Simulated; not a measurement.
# Rh4Sb4, PBE: a self-consistent calculation at fixed positions

Program: an electronic-structure code (development build), plane waves with its own PAW datasets. The cell matches entry 9008942 of the Crystallography Open Database, at 0.993 times its volume per atom.

## Input

Lengths are in Å, energies in eV and positions fractional. Keys for the starting density, mixing and convergence are left out.

```yaml
crystal:
  lattice:
    - [6.31785215, 0.0, 0.0]
    - [0.0, 5.93776346, 0.0]
    - [0.0, 0.0, 3.86672903]
  atoms:
    - { symbol: Rh, position: [0.192, 0.01, 0.25] }
    - { symbol: Rh, position: [0.808, 0.99, 0.75] }
    - { symbol: Rh, position: [0.692, 0.49, 0.75] }
    - { symbol: Rh, position: [0.308, 0.51, 0.25] }
    - { symbol: Sb, position: [0.59, 0.195, 0.25] }
    - { symbol: Sb, position: [0.41, 0.805, 0.75] }
    - { symbol: Sb, position: [0.09, 0.305, 0.75] }
    - { symbol: Sb, position: [0.91, 0.695, 0.25] }
kpoints:
  mp_grid: { grid: [3, 3, 5], shift: [0.0, 0.5, 0.0] }
magnetization:
  spin_polarized: false
scf:
  occupations: { method: fermi_dirac, width: 0.0735 }
  lower_state_search: "off"
hamiltonian:
  pseudopotentials: { kind: paw }
  xc: pbe
basis:
  ecutwfc: 420
```

## Result

- Free energy: -51553.1012 eV per cell, -6444.1376 eV per atom (its zero depends on the PAW datasets)
- Energy extrapolated to zero smearing: -51553.0689 eV per cell
- Valence electrons: 128
- k-points at the start of the run: 12
- Spin: not polarised

Electrons near each atom are the smooth valence density's integral over a sphere (radii in Å: Rh 1.40, Sb 1.40). The spheres may overlap, only waves up to 11 Å⁻¹ are summed, and the values aren't ionic charges.

| Atom | Electrons |
|---|---|
| Rh 1 | 16.47 |
| Rh 2 | 16.47 |
| Rh 3 | 16.47 |
| Rh 4 | 16.47 |
| Sb 5 | 13.30 |
| Sb 6 | 13.30 |
| Sb 7 | 13.30 |
| Sb 8 | 13.30 |

Long-wave Fourier components of the smooth valence density, as its integral over the cell times exp(-iG·r), in electrons:

| h k l | d, Å | Re | Im |
|---|---|---|---|
| 1 1 0 | 4.327 | 6.33 | 0.00 |
| 1 -1 0 | 4.327 | 6.33 | 0.00 |
| 1 0 1 | 3.298 | -22.8 | 0.00 |
| 1 0 -1 | 3.298 | 22.8 | 0.00 |
| 2 0 0 | 3.159 | -17.8 | 0.00 |
| 0 2 0 | 2.969 | 15.3 | 0.00 |
| 1 1 1 | 2.883 | 26.2 | 0.00 |
| 1 1 -1 | 2.883 | -26.2 | 0.00 |
| 1 -1 1 | 2.883 | -26.2 | 0.00 |
| 1 -1 -1 | 2.883 | 26.2 | 0.00 |
| 2 1 0 | 2.789 | -30.0 | 0.00 |
| 2 -1 0 | 2.789 | 30.0 | 0.00 |
| 1 2 0 | 2.687 | 6.49 | 0.00 |
| 1 -2 0 | 2.687 | -6.49 | 0.00 |

This state isn't known to be the ground state.
